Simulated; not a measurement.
# S2Ho2, PBE: a self-consistent calculation at fixed positions

Program: an electronic-structure code (development build), plane waves with its own PAW datasets. The cell is strained, with displaced atoms. It was generated, and needn't be a real material.

## Input

Lengths are in Å, energies in eV and positions fractional. Keys for the starting density, mixing and convergence are left out.

```yaml
crystal:
  lattice:
    - [-2.799266, 5.606215, 2.801623]
    - [2.795436, -0.009075, 2.815945]
    - [2.782905, 2.793199, 0.003456]
  atoms:
    - { symbol: S, position: [0.259044, 0.707988, 0.51933] }
    - { symbol: S, position: [0.721871, 0.2304, 0.567436] }
    - { symbol: Ho, position: [0.971104, 0.956699, 0.068005], spin: 4, spin_axis: [0.40429, 0.89961, 0.1651] }
    - { symbol: Ho, position: [0.510329, 0.499389, 0.006496], spin: 4, spin_axis: [-0.92901, -0.3064, 0.20751] }
kpoints:
  mp_grid: { grid: [3, 5, 6], shift: [0.5, 0.0, 0.5] }
magnetization:
  noncollinear: true
  spin_orbit: false
scf:
  occupations: { method: fermi_dirac, width: 0.0219 }
hamiltonian:
  pseudopotentials: { kind: paw }
  xc: pbe
basis:
  ecutwfc: 420
```

## Result

- Free energy: -24450.9224 eV per cell, -6112.7306 eV per atom (its zero depends on the PAW datasets)
- Energy extrapolated to zero smearing: -24450.9160 eV per cell
- Valence electrons: 54
- k-points at the start of the run: 45
- Spin: spinor wavefunctions
- Total spin moment of the cell: about (-0.1, 0.0, 0.0) μB

Electrons near each atom are the smooth valence density's integral over a sphere (radii in Å: S 1.32, Ho 1.40). The spheres may overlap, only waves up to 11 Å⁻¹ are summed, and the values aren't ionic charges. The spin moments are the program's own, under a smooth weight round each atom that overlaps its neighbours', so an atom can show some of a neighbour's spin and they needn't add up to the total.

| Atom | Electrons | Spin moment (x, y, z), μB |
|---|---|---|
| S 1 | 5.41 | 0.00, 0.00, 0.00 |
| S 2 | 5.56 | 0.00, 0.00, 0.00 |
| Ho 3 | 18.92 | 2.41, 2.21, -0.07 |
| Ho 4 | 19.03 | -2.49, -2.19, 0.10 |

Long-wave Fourier components of the smooth valence density, as its integral over the cell times exp(-iG·r), in electrons:

| h k l | d, Å | Re | Im |
|---|---|---|---|
| 1 0 0 | 6.467 | -1.47 | 4.50 |
| 0 1 0 | 3.393 | -1.02 | 3.82 |
| 1 0 1 | 3.373 | -0.59 | -1.95 |
| 0 1 1 | 3.367 | 1.25 | -1.85 |
| 1 -1 0 | 3.245 | 22.6 | -1.48 |
| 2 0 0 | 3.234 | 21.6 | 2.52 |
| 1 1 1 | 3.231 | 22.4 | -0.97 |
| 0 0 1 | 3.225 | 21.4 | -4.86 |
| 1 1 0 | 2.811 | 29.2 | 6.07 |
| 2 0 1 | 2.800 | 30.3 | -3.74 |
| 1 -1 -1 | 2.790 | 29.4 | 4.52 |
| 2 -1 0 | 2.574 | 1.25 | 2.62 |
| 2 1 1 | 2.572 | -0.04 | 4.51 |
| 1 0 -1 | 2.564 | -1.17 | 7.55 |

This state isn't known to be the ground state. An open f shell has many self-consistent states, and a run often ends in a higher one.
